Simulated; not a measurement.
# Sn2S2Ni3, PBE: a self-consistent calculation at fixed positions

Program: an electronic-structure code (development build), plane waves with its own PAW datasets. The cell is strained, with displaced atoms. It was generated, and needn't be a real material.

## Input

Lengths are in Å, energies in eV and positions fractional. Keys for the starting density, mixing and convergence are left out.

```yaml
crystal:
  lattice:
    - [5.373607, 0.132912, -0.012014]
    - [2.747272, 4.730156, 0.001988]
    - [2.659588, 1.606007, 4.433885]
  atoms:
    - { symbol: Sn, position: [0.543412, 0.475865, 0.504811] }
    - { symbol: S, position: [0.214208, 0.214161, 0.206512] }
    - { symbol: S, position: [0.746163, 0.793842, 0.782955] }
    - { symbol: Sn, position: [0.992678, 0.978447, 0.012446] }
    - { symbol: Ni, position: [0.992791, 0.470519, 0.52053] }
    - { symbol: Ni, position: [0.503338, 0.031586, 0.473156] }
    - { symbol: Ni, position: [0.503283, 0.457663, 0.01232] }
kpoints:
  mp_grid: { grid: [4, 4, 4], shift: [0.0, 0.5, 0.5] }
magnetization:
  spin_polarized: false
scf:
  occupations: { method: fermi_dirac }
  lower_state_search: "off"
hamiltonian:
  pseudopotentials: { kind: paw }
  xc: pbe
basis:
  ecutwfc: 420
```

## Result

- Free energy: -31373.7133 eV per cell, -4481.9590 eV per atom (its zero depends on the PAW datasets)
- Energy extrapolated to zero smearing: -31373.6502 eV per cell
- Valence electrons: 94
- k-points at the start of the run: 32
- Spin: not polarised

Electrons near each atom are the smooth valence density's integral over a sphere (radii in Å: Sn 1.40, S 1.32, Ni 1.38). The spheres may overlap, only waves up to 11 Å⁻¹ are summed, and the values aren't ionic charges.

| Atom | Electrons |
|---|---|
| Sn 1 | 12.27 |
| S 2 | 5.63 |
| S 3 | 5.55 |
| Sn 4 | 12.28 |
| Ni 5 | 18.05 |
| Ni 6 | 18.26 |
| Ni 7 | 18.15 |

Long-wave Fourier components of the smooth valence density, as its integral over the cell times exp(-iG·r), in electrons:

| h k l | d, Å | Re | Im |
|---|---|---|---|
| 1 1 1 | 4.441 | 42.3 | 5.48 |
| 0 0 1 | 4.437 | -13.5 | -2.25 |
| 0 1 0 | 4.401 | -13.1 | -10.3 |
| 1 0 0 | 4.345 | -14.4 | 4.76 |
| 1 1 0 | 3.878 | -2.24 | 3.43 |
| 0 1 1 | 3.815 | -1.78 | 0.14 |
| 1 0 1 | 3.755 | -2.77 | 0.72 |
| 1 2 1 | 2.735 | 5.96 | -10.4 |
| 0 1 -1 | 2.710 | 6.78 | 6.95 |
| 1 1 2 | 2.707 | 4.58 | -0.68 |
| 1 0 -1 | 2.705 | 5.71 | -5.94 |
| 2 1 1 | 2.686 | 4.19 | -0.10 |
| 1 -1 0 | 2.647 | 4.73 | -7.13 |
| 1 2 0 | 2.336 | -12.3 | 5.41 |

This state isn't known to be the ground state.
